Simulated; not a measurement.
# Sb4P8, r2SCAN: a self-consistent calculation at fixed positions

Program: an electronic-structure code (development build), plane waves with its own PAW datasets. The cell is a known structure type with other elements put in, then strained and with its atoms displaced. It was generated, and needn't be a real material.

## Input

Lengths are in Å, energies in eV and positions fractional. Keys for the starting density, mixing and convergence are left out.

```yaml
crystal:
  lattice:
    - [5.908777, -0.032784, 0.009458]
    - [-0.032784, 5.845461, 0.004523]
    - [0.009458, 0.004523, 5.83451]
  atoms:
    - { symbol: Sb, position: [0.97586, 0.995836, 0.993364] }
    - { symbol: Sb, position: [0.495627, 0.00078, 0.506874] }
    - { symbol: Sb, position: [0.490828, 0.505134, 0.988944] }
    - { symbol: Sb, position: [0.985195, 0.498684, 0.499691] }
    - { symbol: P, position: [0.39065, 0.390747, 0.398878] }
    - { symbol: P, position: [0.112723, 0.62081, 0.901508] }
    - { symbol: P, position: [0.875272, 0.116387, 0.610016] }
    - { symbol: P, position: [0.621823, 0.893022, 0.118045] }
    - { symbol: P, position: [0.626578, 0.605519, 0.62759] }
    - { symbol: P, position: [0.879539, 0.372386, 0.110212] }
    - { symbol: P, position: [0.103169, 0.888088, 0.383287] }
    - { symbol: P, position: [0.386067, 0.122952, 0.882315] }
kpoints:
  mp_grid: { grid: [3, 3, 3], shift: [0.5, 0.0, 0.0] }
magnetization:
  spin_polarized: false
scf:
  occupations: { method: fermi_dirac, width: 0.0151 }
  lower_state_search: "off"
hamiltonian:
  pseudopotentials: { kind: paw }
  xc: r2scan
basis:
  ecutwfc: 500
```

## Result

- Free energy: -32059.4977 eV per cell, -2671.6248 eV per atom (its zero depends on the PAW datasets)
- Energy extrapolated to zero smearing: -32059.4952 eV per cell
- Valence electrons: 100
- k-points at the start of the run: 14
- Spin: not polarised

Electrons near each atom are the smooth valence density's integral over a sphere (radii in Å: Sb 1.40, P 1.39). The spheres may overlap, only waves up to 11 Å⁻¹ are summed, and the values aren't ionic charges.

| Atom | Electrons |
|---|---|
| Sb 1 | 13.69 |
| Sb 2 | 13.56 |
| Sb 3 | 13.62 |
| Sb 4 | 13.57 |
| P 5 | 4.83 |
| P 6 | 4.92 |
| P 7 | 5.00 |
| P 8 | 4.98 |
| P 9 | 5.08 |
| P 10 | 4.91 |
| P 11 | 4.86 |
| P 12 | 4.89 |

Long-wave Fourier components of the smooth valence density, as its integral over the cell times exp(-iG·r), in electrons:

| h k l | d, Å | Re | Im |
|---|---|---|---|
| 1 0 0 | 5.909 | -0.01 | 3.00 |
| 0 1 0 | 5.845 | 0.09 | 0.00 |
| 0 0 1 | 5.835 | 0.16 | 2.04 |
| 1 -1 0 | 4.179 | 0.08 | 0.70 |
| 1 0 1 | 4.158 | 0.06 | -1.18 |
| 1 0 -1 | 4.145 | 0.17 | 1.47 |
| 0 1 1 | 4.133 | 0.26 | 0.69 |
| 1 1 0 | 4.132 | 0.45 | 1.58 |
| 0 1 -1 | 4.126 | -0.13 | 1.28 |
| 1 -1 1 | 3.399 | 31.4 | 4.19 |
| 1 -1 -1 | 3.395 | 30.6 | 2.38 |
| 1 1 1 | 3.378 | 31.3 | 3.44 |
| 1 1 -1 | 3.367 | 30.9 | 2.70 |
| 2 0 0 | 2.954 | 35.8 | 5.68 |

This state isn't known to be the ground state.
